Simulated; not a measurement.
# F6TlCs3, a composed functional: a self-consistent calculation at fixed positions

Program: an electronic-structure code (development build), plane waves with its own PAW datasets. The cell is disordered. It was generated, and needn't be a real material.

## Input

Lengths are in Å, energies in eV and positions fractional. Keys for the starting density, mixing and convergence are left out.

```yaml
crystal:
  lattice:
    - [6.919096, 1.133667, 0.834684]
    - [0.737765, 6.785449, 0.387142]
    - [-0.09254, 0.101665, 5.051871]
  atoms:
    - { symbol: F, position: [0.250647, 0.045457, 0.183844] }
    - { symbol: F, position: [0.853875, 0.865688, 0.00507] }
    - { symbol: F, position: [0.457508, 0.216166, 0.673667] }
    - { symbol: F, position: [0.95378, 0.107448, 0.188134] }
    - { symbol: Tl, position: [0.11995, 0.776603, 0.244307] }
    - { symbol: F, position: [0.267459, 0.58876, 0.605913] }
    - { symbol: F, position: [0.914603, 0.563097, 0.145821] }
    - { symbol: Cs, position: [0.044356, 0.258046, 0.659759] }
    - { symbol: Cs, position: [0.538324, 0.395548, 0.128136] }
    - { symbol: Cs, position: [0.663618, 0.806195, 0.556019] }
kpoints:
  mp_grid: { grid: [3, 3, 4], shift: [0.0, 0.5, 0.5] }
magnetization:
  spin_polarized: false
scf:
  occupations: { method: fermi_dirac, width: 0.0357 }
  lower_state_search: "off"
hamiltonian:
  pseudopotentials: { kind: paw }
  xc:
    exchange: { pbe: { weight: 1.0, kappa: 0.611, mu: 0.1294 } }
    correlation: pbe
basis:
  ecutwfc: 420
```

## Result

- Free energy: -32820.1243 eV per cell, -3282.0124 eV per atom (its zero depends on the PAW datasets)
- Energy extrapolated to zero smearing: -32820.1078 eV per cell
- Valence electrons: 82
- k-points at the start of the run: 18
- Spin: not polarised

Electrons near each atom are the smooth valence density's integral over a sphere (radii in Å: F 0.96, Tl 1.40, Cs 1.40). The spheres may overlap, only waves up to 11 Å⁻¹ are summed, and the values aren't ionic charges.

| Atom | Electrons |
|---|---|
| F 1 | 6.59 |
| F 2 | 6.61 |
| F 3 | 6.63 |
| F 4 | 6.63 |
| Tl 5 | 11.10 |
| F 6 | 6.57 |
| F 7 | 6.60 |
| Cs 8 | 6.70 |
| Cs 9 | 6.67 |
| Cs 10 | 6.69 |

Long-wave Fourier components of the smooth valence density, as its integral over the cell times exp(-iG·r), in electrons:

| h k l | d, Å | Re | Im |
|---|---|---|---|
| 1 0 0 | 6.769 | 13.5 | -6.36 |
| 0 1 0 | 6.571 | 4.16 | 4.43 |
| 1 1 0 | 5.504 | 3.04 | 9.57 |
| 0 0 1 | 5.021 | 3.23 | -14.6 |
| 1 0 1 | 4.211 | 7.94 | -7.58 |
| 1 -1 0 | 4.190 | 7.70 | -8.73 |
| 0 1 1 | 4.086 | 13.9 | -5.08 |
| 1 1 1 | 3.933 | -2.47 | -11.1 |
| 0 1 -1 | 3.899 | -4.55 | 6.89 |
| 1 0 -1 | 3.875 | 11.0 | 23.8 |
| 1 1 -1 | 3.520 | 8.14 | 10.5 |
| 2 1 0 | 3.400 | 2.93 | -15.7 |
| 2 0 0 | 3.385 | 4.97 | 3.75 |
| 1 2 0 | 3.324 | -9.86 | -5.35 |

This state isn't known to be the ground state.
